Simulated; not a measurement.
# Pd2Pt4, a composed functional: a self-consistent calculation at fixed positions

Program: an electronic-structure code (development build), plane waves with its own PAW datasets. The cell is a known structure type with other elements put in, at an estimated volume. It was generated, and needn't be a real material.

## Input

Lengths are in Å, energies in eV and positions fractional. Keys for the starting density, mixing and convergence are left out.

```yaml
crystal:
  lattice:
    - [0.0, 3.500362, 3.500362]
    - [3.500362, 0.0, 3.500362]
    - [3.500362, 3.500362, 0.0]
  atoms:
    - { symbol: Pd, position: [0.0, 0.0, 0.0] }
    - { symbol: Pd, position: [0.25, 0.25, 0.25] }
    - { symbol: Pt, position: [0.625, 0.625, 0.625] }
    - { symbol: Pt, position: [0.125, 0.625, 0.625] }
    - { symbol: Pt, position: [0.625, 0.625, 0.125] }
    - { symbol: Pt, position: [0.625, 0.125, 0.625] }
kpoints:
  mp_grid: { grid: [5, 5, 5], shift: [0.0, 0.0, 0.0] }
magnetization:
  spin_polarized: false
scf:
  occupations: { method: cold, width: 0.0293 }
  lower_state_search: "off"
hamiltonian:
  pseudopotentials: { kind: paw }
  xc: { exchange: { rpw86: 0.38, slater: 0.62 }, correlation: lda }
basis:
  ecutwfc: 420
```

## Result

- Free energy: -63516.7668 eV per cell, -10586.1278 eV per atom (its zero depends on the PAW datasets)
- Energy extrapolated to zero smearing: -63516.7669 eV per cell
- Valence electrons: 108
- k-points at the start of the run: 10
- Spin: not polarised

Electrons near each atom are the smooth valence density's integral over a sphere (radii in Å: Pd 1.40, Pt 1.40). The spheres may overlap, only waves up to 11 Å⁻¹ are summed, and the values aren't ionic charges.

| Atom | Electrons |
|---|---|
| Pd 1 | 17.30 |
| Pd 2 | 17.30 |
| Pt 3 | 17.65 |
| Pt 4 | 17.65 |
| Pt 5 | 17.65 |
| Pt 6 | 17.65 |

Long-wave Fourier components of the smooth valence density, as its integral over the cell times exp(-iG·r), in electrons:

| h k l | d, Å | Re | Im |
|---|---|---|---|
| 0 1 0 | 4.042 | -4.95 | 4.95 |
| 1 0 0 | 4.042 | -4.95 | 4.95 |
| 0 0 1 | 4.042 | -4.95 | 4.95 |
| 1 1 1 | 4.042 | -4.95 | -4.95 |
| 1 -1 0 | 2.475 | 19.4 | 0.00 |
| 0 1 -1 | 2.475 | 19.4 | 0.00 |
| 1 0 -1 | 2.475 | 19.4 | 0.00 |
| 1 1 2 | 2.475 | 19.4 | 0.00 |
| 1 2 1 | 2.475 | 19.4 | 0.00 |
| 2 1 1 | 2.475 | 19.4 | 0.00 |
| 0 2 1 | 2.111 | 17.9 | 17.9 |
| 1 1 -1 | 2.111 | 17.9 | -17.9 |
| 1 2 0 | 2.111 | 17.9 | 17.9 |
| 1 2 2 | 2.111 | 17.9 | -17.9 |

This state isn't known to be the ground state.
